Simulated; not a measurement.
# Ba2PdO3, PBE0: a self-consistent calculation at fixed positions

Program: an electronic-structure code (development build), plane waves with its own PAW datasets. The cell is strained, with displaced atoms. It was generated, and needn't be a real material.

## Input

Lengths are in Å, energies in eV and positions fractional. Keys for the starting density, mixing and convergence are left out.

```yaml
crystal:
  lattice:
    - [-0.009729, -0.000875, 3.811161]
    - [0.014676, -4.021779, 0.00093]
    - [6.53711, 1.987344, -1.922956]
  atoms:
    - { symbol: Ba, position: [0.394531, 0.337972, 0.716733], spin: 0.0 }
    - { symbol: Ba, position: [0.638577, 0.636819, 0.290334], spin: 0.0 }
    - { symbol: Pd, position: [0.011559, 0.989629, 0.996221], spin: 1.0 }
    - { symbol: O, position: [0.969813, 0.481858, 0.004086], spin: 0.0 }
    - { symbol: O, position: [0.122374, 0.119471, 0.283625], spin: 0.0 }
    - { symbol: O, position: [0.854609, 0.825666, 0.704712], spin: 0.0 }
kpoints:
  mp_grid: { grid: [3, 3, 2], shift: [0, 0, 0] }
magnetization:
  spin_polarized: true
scf:
  occupations: { method: fermi_dirac, width: 0.0433 }
hamiltonian:
  pseudopotentials: { kind: paw }
  xc: pbe0
basis:
  ecutwfc: 420
```

## Result

The hybrid ran on the mesh above. Its free energy and density were then corrected to a 5×5×3 mesh, by adding the change that a PBE run showed between the two meshes.

- Free energy: -20587.2906 eV per cell, -3431.2151 eV per atom (its zero depends on the PAW datasets)
- Valence electrons: 56
- k-points at the start of the run: 10
- Spin: collinear, with every site's spin moment under 0.01 μB

Electrons near each atom are the smooth valence density's integral over a sphere (radii in Å: Ba 1.40, Pd 1.40, O 0.95). The spheres may overlap, only waves up to 11 Å⁻¹ are summed, and the values aren't ionic charges.

| Atom | Electrons |
|---|---|
| Ba 1 | 7.45 |
| Ba 2 | 7.44 |
| Pd 3 | 18.02 |
| O 4 | 5.76 |
| O 5 | 5.73 |
| O 6 | 5.73 |

Long-wave Fourier components of the smooth valence density, as its integral over the cell times exp(-iG·r), in electrons:

| h k l | d, Å | Re | Im |
|---|---|---|---|
| 0 0 1 | 6.539 | 15.6 | 0.20 |
| 0 1 0 | 3.852 | 8.68 | 0.91 |
| 0 1 -1 | 3.836 | 8.39 | 0.04 |
| 1 0 -1 | 3.664 | 18.9 | 0.40 |
| 1 0 0 | 3.654 | 18.1 | 1.18 |
| 0 0 2 | 3.270 | 1.33 | 0.05 |
| 0 1 1 | 2.967 | 4.96 | -0.76 |
| 0 1 -2 | 2.945 | 4.66 | -0.64 |
| 1 0 -2 | 2.877 | 13.0 | -0.64 |
| 1 0 1 | 2.862 | 12.8 | -1.34 |
| 1 1 -1 | 2.767 | 21.0 | 0.03 |
| 1 -1 0 | 2.766 | 20.6 | -3.73 |
| 1 -1 -1 | 2.555 | 1.30 | -1.38 |
| 1 1 0 | 2.550 | 3.87 | -1.66 |

This state isn't known to be the ground state.
